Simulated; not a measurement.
# Ca2Ge2O6, a composed functional: a self-consistent calculation at fixed positions

Program: an electronic-structure code (development build), plane waves with its own PAW datasets. The cell is a known structure type with other elements put in, then strained and with its atoms displaced. It was generated, and needn't be a real material.

## Input

Lengths are in Å, energies in eV and positions fractional. Keys for the starting density, mixing and convergence are left out.

```yaml
crystal:
  lattice:
    - [2.462077, -1.692861, -4.338222]
    - [0.04679, 2.923586, -4.317926]
    - [3.361882, 1.717537, 4.29313]
  atoms:
    - { symbol: Ca, position: [0.373236, 0.352408, 0.109913] }
    - { symbol: Ca, position: [0.62331, 0.604973, 0.894213] }
    - { symbol: Ge, position: [0.134473, 0.146013, 0.441166] }
    - { symbol: Ge, position: [0.8255, 0.814498, 0.526122] }
    - { symbol: O, position: [0.563801, 0.89858, 0.688455] }
    - { symbol: O, position: [0.163018, 0.523299, 0.650833] }
    - { symbol: O, position: [0.992983, 0.206974, 0.720376] }
    - { symbol: O, position: [0.447637, 0.02798, 0.307918] }
    - { symbol: O, position: [0.798811, 0.440819, 0.2783] }
    - { symbol: O, position: [0.097299, 0.747159, 0.307818] }
kpoints:
  mp_grid: { grid: [4, 4, 4], shift: [0.5, 0.5, 0.5] }
magnetization:
  spin_polarized: false
scf:
  occupations: { method: fermi_dirac }
  lower_state_search: "off"
hamiltonian:
  pseudopotentials: { kind: paw }
  xc: { exchange: { b88: 0.47, rpbe: 0.53 }, correlation: lyp }
basis:
  ecutwfc: 420
```

## Result

- Free energy: -15672.9080 eV per cell, -1567.2908 eV per atom (its zero depends on the PAW datasets)
- Energy extrapolated to zero smearing: -15672.9080 eV per cell
- Valence electrons: 84
- k-points at the start of the run: 32
- Spin: not polarised

Electrons near each atom are the smooth valence density's integral over a sphere (radii in Å: Ca 1.40, Ge 1.40, O 0.95). The spheres may overlap, only waves up to 11 Å⁻¹ are summed, and the values aren't ionic charges.

| Atom | Electrons |
|---|---|
| Ca 1 | 8.90 |
| Ca 2 | 8.74 |
| Ge 3 | 14.44 |
| Ge 4 | 14.60 |
| O 5 | 5.83 |
| O 6 | 5.90 |
| O 7 | 5.73 |
| O 8 | 5.84 |
| O 9 | 5.87 |
| O 10 | 5.76 |

Long-wave Fourier components of the smooth valence density, as its integral over the cell times exp(-iG·r), in electrons:

| h k l | d, Å | Re | Im |
|---|---|---|---|
| 0 0 1 | 4.911 | -21.5 | -3.10 |
| 1 0 0 | 4.366 | 6.43 | -0.49 |
| 1 1 -1 | 4.318 | 8.57 | 2.03 |
| 0 1 0 | 4.303 | 1.71 | 1.34 |
| 1 1 0 | 3.907 | -16.3 | -5.29 |
| 0 1 -1 | 3.837 | -10.2 | -3.35 |
| 1 0 -1 | 3.832 | -11.1 | 0.41 |
| 1 0 1 | 2.890 | -23.7 | 0.72 |
| 0 1 1 | 2.851 | -20.3 | -4.91 |
| 1 1 -2 | 2.832 | -23.3 | -0.18 |
| 2 1 -1 | 2.633 | 16.2 | 8.26 |
| 1 2 -1 | 2.607 | 15.9 | 6.15 |
| 1 -1 0 | 2.605 | 15.0 | 0.99 |
| 1 1 1 | 2.497 | 11.5 | -1.85 |

This state isn't known to be the ground state.
